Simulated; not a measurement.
# U2Na2O8, r2SCAN: a self-consistent calculation at fixed positions

Program: an electronic-structure code (development build), plane waves with its own PAW datasets. The cell matches entry 9001846 of the Crystallography Open Database, at 1.000 times its volume per atom.

## Input

Lengths are in Å, energies in eV and positions fractional. Keys for the starting density, mixing and convergence are left out.

```yaml
crystal:
  lattice:
    - [1.977, 1.14142, 5.88667]
    - [-1.977, 1.14142, 5.88667]
    - [0.0, -4.56568, 11.77334]
  atoms:
    - { symbol: U, position: [0.0, 0.0, 0.0], spin: 2.0 }
    - { symbol: U, position: [0.0, 0.0, 0.5], spin: 2.0 }
    - { symbol: Na, position: [0.5, 0.5, 0.25] }
    - { symbol: Na, position: [0.5, 0.5, 0.75] }
    - { symbol: O, position: [0.1069, 0.1069, 0.05345] }
    - { symbol: O, position: [0.1069, 0.1069, 0.55345] }
    - { symbol: O, position: [0.8931, 0.8931, 0.44655] }
    - { symbol: O, position: [0.8931, 0.8931, 0.94655] }
    - { symbol: O, position: [0.3488, 0.3488, 0.1744] }
    - { symbol: O, position: [0.3488, 0.3488, 0.6744] }
    - { symbol: O, position: [0.6512, 0.6512, 0.3256] }
    - { symbol: O, position: [0.6512, 0.6512, 0.8256] }
kpoints:
  mp_grid: { grid: [5, 5, 3], shift: [0.0, 0.0, 0.0] }
magnetization:
  spin_polarized: true
scf:
  occupations: { method: gaussian, width: 0.2115 }
hamiltonian:
  pseudopotentials: { kind: paw }
  xc: r2scan
basis:
  ecutwfc: 500
```

## Result

- Free energy: -35734.2916 eV per cell, -2977.8576 eV per atom (its zero depends on the PAW datasets)
- Energy extrapolated to zero smearing: -35734.2296 eV per cell
- Valence electrons: 94
- k-points at the start of the run: 24
- Spin: collinear
- Total spin moment of the cell: about 1.7 μB

Electrons near each atom are the smooth valence density's integral over a sphere (radii in Å: U 1.40, Na 1.40, O 0.95). The spheres may overlap, only waves up to 11 Å⁻¹ are summed, and the values aren't ionic charges. The spin moments are the program's own, from other spheres that don't overlap.

| Atom | Electrons | Spin moment, μB |
|---|---|---|
| U 1 | 11.64 | 0.02 |
| U 2 | 11.64 | 0.02 |
| Na 3 | 8.26 | 0.00 |
| Na 4 | 8.26 | 0.00 |
| O 5 | 5.76 | 0.07 |
| O 6 | 5.76 | 0.07 |
| O 7 | 5.76 | 0.07 |
| O 8 | 5.76 | 0.07 |
| O 9 | 5.66 | 0.34 |
| O 10 | 5.66 | 0.34 |
| O 11 | 5.66 | 0.34 |
| O 12 | 5.66 | 0.34 |

Long-wave Fourier components of the smooth valence density, as the integral over the cell of the density times exp(-iG·r), in electrons:

| h k l | d, Å | Re | Im |
|---|---|---|---|
| 1 1 2 | 5.887 | 16.6 | 0.00 |
| 0 1 0 | 3.362 | 2.70 | 0.00 |
| 1 0 0 | 3.362 | 2.70 | 0.00 |
| 0 0 2 | 3.362 | 2.70 | 0.00 |
| 0 1 2 | 3.193 | 23.7 | 0.00 |
| 1 0 2 | 3.193 | 23.7 | 0.00 |
| 1 1 0 | 3.193 | 23.7 | 0.00 |
| 2 2 4 | 2.943 | 26.9 | 0.00 |
| 1 2 2 | 2.706 | -6.53 | 0.00 |
| 2 1 2 | 2.706 | -6.53 | 0.00 |
| 1 1 4 | 2.706 | -6.54 | 0.00 |
| 1 2 4 | 2.458 | -20.6 | 0.00 |
| 2 1 4 | 2.458 | -20.6 | 0.00 |
| 2 2 2 | 2.458 | -20.6 | 0.00 |

This state isn't known to be the ground state. An open f shell has many self-consistent states, and a run often ends in a higher one.
